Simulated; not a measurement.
# Ag2La2Ge4, PBE with spin-orbit coupling: a self-consistent calculation at fixed positions

Program: an electronic-structure code (development build), plane waves with its own PAW datasets. The cell is a known structure type with other elements put in, then strained and with its atoms displaced. It was generated, and needn't be a real material.

## Input

Lengths are in Å, energies in eV and positions fractional. Keys for the starting density, mixing and convergence are left out.

```yaml
crystal:
  lattice:
    - [4.232425, -0.016831, 0.035959]
    - [-0.016831, 3.971482, -0.074575]
    - [0.088985, -0.184546, 10.385918]
  atoms:
    - { symbol: Ag, position: [0.733924, 0.270745, 0.99133] }
    - { symbol: Ag, position: [0.261269, 0.741814, 0.000613] }
    - { symbol: La, position: [0.274289, 0.261519, 0.75347] }
    - { symbol: La, position: [0.777809, 0.754218, 0.227086] }
    - { symbol: Ge, position: [0.255073, 0.234068, 0.313705] }
    - { symbol: Ge, position: [0.760485, 0.750551, 0.682803] }
    - { symbol: Ge, position: [0.749597, 0.205784, 0.504594] }
    - { symbol: Ge, position: [0.274931, 0.749113, 0.489135] }
kpoints:
  mp_grid: { grid: [4, 5, 2], shift: [0.0, 0.5, 0.5] }
magnetization:
  noncollinear: true
  spin_orbit: true
scf:
  occupations: { method: fermi_dirac, width: 0.031 }
hamiltonian:
  pseudopotentials: { kind: paw_fr }
  xc: pbe
basis:
  ecutwfc: 420
```

## Result

- Free energy: -44877.9385 eV per cell, -5609.7423 eV per atom (its zero depends on the PAW datasets)
- Energy extrapolated to zero smearing: -44877.9268 eV per cell
- Valence electrons: 116
- k-points at the start of the run: 20
- Spin: spinor wavefunctions, with every site's spin moment under 0.01 μB

Electrons near each atom are the smooth valence density's integral over a sphere (radii in Å: Ag 1.40, La 1.40, Ge 1.40). The spheres may overlap, only waves up to 11 Å⁻¹ are summed, and the values aren't ionic charges.

| Atom | Electrons |
|---|---|
| Ag 1 | 18.07 |
| Ag 2 | 18.07 |
| La 3 | 8.30 |
| La 4 | 8.30 |
| Ge 5 | 12.98 |
| Ge 6 | 13.01 |
| Ge 7 | 12.89 |
| Ge 8 | 12.89 |

Long-wave Fourier components of the smooth valence density, as its integral over the cell times exp(-iG·r), in electrons:

| h k l | d, Å | Re | Im |
|---|---|---|---|
| 0 0 1 | 10.380 | 0.56 | 0.39 |
| 0 0 2 | 5.190 | 25.4 | 0.41 |
| 1 0 0 | 4.232 | -3.90 | 0.07 |
| 0 1 0 | 3.969 | 1.16 | 0.60 |
| 1 0 1 | 3.942 | -11.5 | -0.63 |
| 1 0 -1 | 3.896 | 9.93 | 1.12 |
| 0 1 -1 | 3.753 | 1.09 | 1.70 |
| 0 1 1 | 3.663 | -13.1 | -1.37 |
| 0 0 3 | 3.460 | 24.4 | 1.07 |
| 1 0 2 | 3.307 | 12.5 | -0.70 |
| 1 0 -2 | 3.253 | -20.7 | 1.92 |
| 0 1 -2 | 3.210 | -15.9 | 0.62 |
| 0 1 2 | 3.099 | 15.1 | 1.22 |
| 1 -1 0 | 2.906 | -16.4 | 0.10 |

This state isn't known to be the ground state.
